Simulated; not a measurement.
# Gd2PtSi4Al6, PBE: a self-consistent calculation at fixed positions

Program: an electronic-structure code (development build), plane waves with its own PAW datasets. The cell is strained, with displaced atoms. It was generated, and needn't be a real material.

## Input

Lengths are in Å, energies in eV and positions fractional. Keys for the starting density, mixing and convergence are left out.

```yaml
crystal:
  lattice:
    - [4.100858, 0.010545, 0.034664]
    - [-2.041296, 3.658903, -0.046128]
    - [-1.905673, 1.080183, 17.239294]
  atoms:
    - { symbol: Gd, position: [0.454365, 0.570351, 0.29862] }
    - { symbol: Gd, position: [0.570552, 0.445928, 0.704327] }
    - { symbol: Pt, position: [0.966715, 0.006145, 0.974294] }
    - { symbol: Si, position: [0.122951, 0.884084, 0.401048] }
    - { symbol: Si, position: [0.877137, 0.152861, 0.5823] }
    - { symbol: Si, position: [0.787904, 0.291082, 0.191199] }
    - { symbol: Si, position: [0.2664, 0.737579, 0.792937] }
    - { symbol: Al, position: [0.832607, 0.176579, 0.444322] }
    - { symbol: Al, position: [0.152319, 0.705008, 0.533463] }
    - { symbol: Al, position: [0.684058, 0.326328, 0.024342] }
    - { symbol: Al, position: [0.308658, 0.685772, 0.963915] }
    - { symbol: Al, position: [0.108297, 0.972049, 0.15123] }
    - { symbol: Al, position: [0.019212, 0.123862, 0.847435] }
kpoints:
  mp_grid: { grid: [5, 5, 1], shift: [0.0, 0.5, 0.5] }
magnetization:
  spin_polarized: false
scf:
  occupations: { method: fermi_dirac }
  lower_state_search: "off"
hamiltonian:
  pseudopotentials: { kind: paw }
  xc: pbe
basis:
  ecutwfc: 420
```

## Result

- Free energy: -36945.3007 eV per cell, -2841.9462 eV per atom (its zero depends on the PAW datasets)
- Energy extrapolated to zero smearing: -36944.4099 eV per cell
- Valence electrons: 88
- k-points at the start of the run: 13
- Spin: not polarised

Electrons near each atom are the smooth valence density's integral over a sphere (radii in Å: Gd 1.40, Pt 1.40, Si 1.40, Al 1.40). The spheres may overlap, only waves up to 11 Å⁻¹ are summed, and the values aren't ionic charges.

| Atom | Electrons |
|---|---|
| Gd 1 | 15.86 |
| Gd 2 | 15.86 |
| Pt 3 | 17.55 |
| Si 4 | 3.62 |
| Si 5 | 3.52 |
| Si 6 | 3.42 |
| Si 7 | 3.47 |
| Al 8 | 2.36 |
| Al 9 | 2.39 |
| Al 10 | 2.36 |
| Al 11 | 2.67 |
| Al 12 | 2.05 |
| Al 13 | 2.49 |

Long-wave Fourier components of the smooth valence density, as its integral over the cell times exp(-iG·r), in electrons:

| h k l | d, Å | Re | Im |
|---|---|---|---|
| 0 0 1 | 17.263 | 6.55 | 2.58 |
| 0 0 2 | 8.631 | -7.10 | 6.56 |
| 0 0 3 | 5.754 | 30.4 | 5.84 |
| 0 0 4 | 4.316 | 20.8 | 8.31 |
| 0 1 0 | 3.659 | -7.12 | -0.01 |
| 0 1 1 | 3.620 | 23.8 | 0.05 |
| 1 0 0 | 3.579 | -5.48 | 3.68 |
| 1 -1 -1 | 3.556 | -5.31 | 1.11 |
| 1 0 -1 | 3.549 | 22.2 | -0.18 |
| 1 -1 0 | 3.547 | 24.7 | 3.11 |
| 0 1 -1 | 3.540 | 9.83 | -2.14 |
| 1 0 1 | 3.462 | 9.40 | 3.81 |
| 0 0 5 | 3.453 | -8.18 | 11.7 |
| 0 1 2 | 3.437 | 21.8 | 2.89 |

This state isn't known to be the ground state.
